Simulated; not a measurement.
# Rb2I6Mn2, a composed functional: a self-consistent calculation at fixed positions

Program: an electronic-structure code (development build), plane waves with its own PAW datasets. The cell is a known structure type with other elements put in, then strained and with its atoms displaced. It was generated, and needn't be a real material.

## Input

Lengths are in Å, energies in eV and positions fractional. Keys for the starting density, mixing and convergence are left out.

```yaml
crystal:
  lattice:
    - [4.050956, 6.82939, 0.036981]
    - [-4.020977, 6.812081, 0.004755]
    - [0.028257, 0.021129, 7.029923]
  atoms:
    - { symbol: Rb, position: [0.341781, 0.330401, 0.752221] }
    - { symbol: Rb, position: [0.653162, 0.674346, 0.259595] }
    - { symbol: I, position: [0.1691, 0.168732, 0.256005] }
    - { symbol: I, position: [0.837699, 0.326944, 0.743837] }
    - { symbol: I, position: [0.680881, 0.153523, 0.255311] }
    - { symbol: I, position: [0.840349, 0.842194, 0.749887] }
    - { symbol: I, position: [0.148966, 0.687986, 0.251915] }
    - { symbol: I, position: [0.319973, 0.832287, 0.742753] }
    - { symbol: Mn, position: [0.996391, 0.001459, 0.005422] }
    - { symbol: Mn, position: [0.002995, 0.997126, 0.506034] }
kpoints:
  mp_grid: { grid: [3, 3, 3], shift: [0.0, 0.5, 0.0] }
magnetization:
  spin_polarized: false
scf:
  occupations: { method: fermi_dirac }
  lower_state_search: "off"
hamiltonian:
  pseudopotentials: { kind: paw }
  xc:
    exchange: { pbe: { weight: 1.0, kappa: 0.797, mu: 0.1463 } }
    correlation: lda
basis:
  ecutwfc: 420
```

## Result

- Free energy: -59366.0743 eV per cell, -5936.6074 eV per atom (its zero depends on the PAW datasets)
- Energy extrapolated to zero smearing: -59365.8618 eV per cell
- Valence electrons: 150
- k-points at the start of the run: 14
- Spin: not polarised

Electrons near each atom are the smooth valence density's integral over a sphere (radii in Å: Rb 1.40, I 1.40, Mn 1.40). The spheres may overlap, only waves up to 11 Å⁻¹ are summed, and the values aren't ionic charges.

| Atom | Electrons |
|---|---|
| Rb 1 | 7.43 |
| Rb 2 | 7.43 |
| I 3 | 15.12 |
| I 4 | 15.12 |
| I 5 | 15.13 |
| I 6 | 15.13 |
| I 7 | 15.13 |
| I 8 | 15.13 |
| Mn 9 | 14.08 |
| Mn 10 | 14.15 |

Long-wave Fourier components of the smooth valence density, as its integral over the cell times exp(-iG·r), in electrons:

| h k l | d, Å | Re | Im |
|---|---|---|---|
| 0 0 1 | 7.030 | -2.92 | 0.06 |
| 1 0 0 | 6.960 | 39.1 | 0.20 |
| 0 1 0 | 6.934 | 39.8 | 0.99 |
| 1 1 0 | 6.821 | 38.6 | 1.67 |
| 1 0 1 | 4.971 | -11.0 | 0.31 |
| 0 1 -1 | 4.946 | 10.3 | 1.35 |
| 0 1 1 | 4.927 | -11.0 | -1.71 |
| 1 0 -1 | 4.921 | 10.9 | 0.52 |
| 1 1 1 | 4.910 | 10.6 | 3.92 |
| 1 1 -1 | 4.880 | -11.7 | -0.96 |
| 1 -1 0 | 4.036 | 10.5 | -0.64 |
| 2 1 0 | 3.969 | 10.1 | 2.67 |
| 1 2 0 | 3.954 | 10.1 | 5.97 |
| 0 0 2 | 3.515 | -56.2 | -0.96 |

This state isn't known to be the ground state.
